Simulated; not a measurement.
# Ge2Ba, r2SCAN: a self-consistent calculation at fixed positions

Program: an electronic-structure code (development build), plane waves with its own PAW datasets. The cell is a known structure type with other elements put in, at an estimated volume. It was generated, and needn't be a real material.

## Input

Lengths are in Å, energies in eV and positions fractional. Keys for the starting density, mixing and convergence are left out.

```yaml
crystal:
  lattice:
    - [2.246864, 3.891682, 0.0]
    - [-2.246864, 3.891682, 0.0]
    - [0.0, 0.0, 4.944125]
  atoms:
    - { symbol: Ge, position: [0.3333, 0.3334, 0.5] }
    - { symbol: Ge, position: [0.6666, 0.6667, 0.5] }
    - { symbol: Ba, position: [0.0, 0.0, 0.0] }
kpoints:
  mp_grid: { grid: [5, 5, 4], shift: [0.0, 0.0, 0.0] }
magnetization:
  spin_polarized: false
scf:
  occupations: { method: fermi_dirac }
  lower_state_search: "off"
hamiltonian:
  pseudopotentials: { kind: paw }
  xc: r2scan
basis:
  ecutwfc: 500
```

## Result

- Free energy: -14571.9756 eV per cell, -4857.3252 eV per atom (its zero depends on the PAW datasets)
- Energy extrapolated to zero smearing: -14571.9517 eV per cell
- Valence electrons: 38
- k-points at the start of the run: 27
- Spin: not polarised

Electrons near each atom are the smooth valence density's integral over a sphere (radii in Å: Ge 1.40, Ba 1.40). The spheres may overlap, only waves up to 11 Å⁻¹ are summed, and the values aren't ionic charges.

| Atom | Electrons |
|---|---|
| Ge 1 | 12.91 |
| Ge 2 | 12.91 |
| Ba 3 | 7.36 |

Long-wave Fourier components of the smooth valence density, as the integral over the cell of the density times exp(-iG·r), in electrons:

| h k l | d, Å | Re | Im |
|---|---|---|---|
| 0 0 1 | 4.944 | -17.6 | 0.00 |
| 0 1 0 | 3.892 | -6.07 | 0.00 |
| 1 0 0 | 3.892 | -6.07 | 0.00 |
| 1 1 0 | 3.892 | -6.06 | 0.00 |
| 0 1 1 | 3.058 | 13.3 | 0.00 |
| 0 1 -1 | 3.058 | 13.3 | 0.00 |
| 1 0 1 | 3.058 | 13.3 | 0.00 |
| 1 0 -1 | 3.058 | 13.3 | 0.00 |
| 1 1 1 | 3.058 | 13.3 | 0.00 |
| 1 1 -1 | 3.058 | 13.3 | 0.00 |
| 0 0 2 | 2.472 | 19.0 | 0.00 |
| 1 -1 0 | 2.247 | 17.6 | 0.01 |
| 1 2 0 | 2.247 | 17.6 | -0.01 |
| 2 1 0 | 2.247 | 17.6 | 0.01 |

This state isn't known to be the ground state.
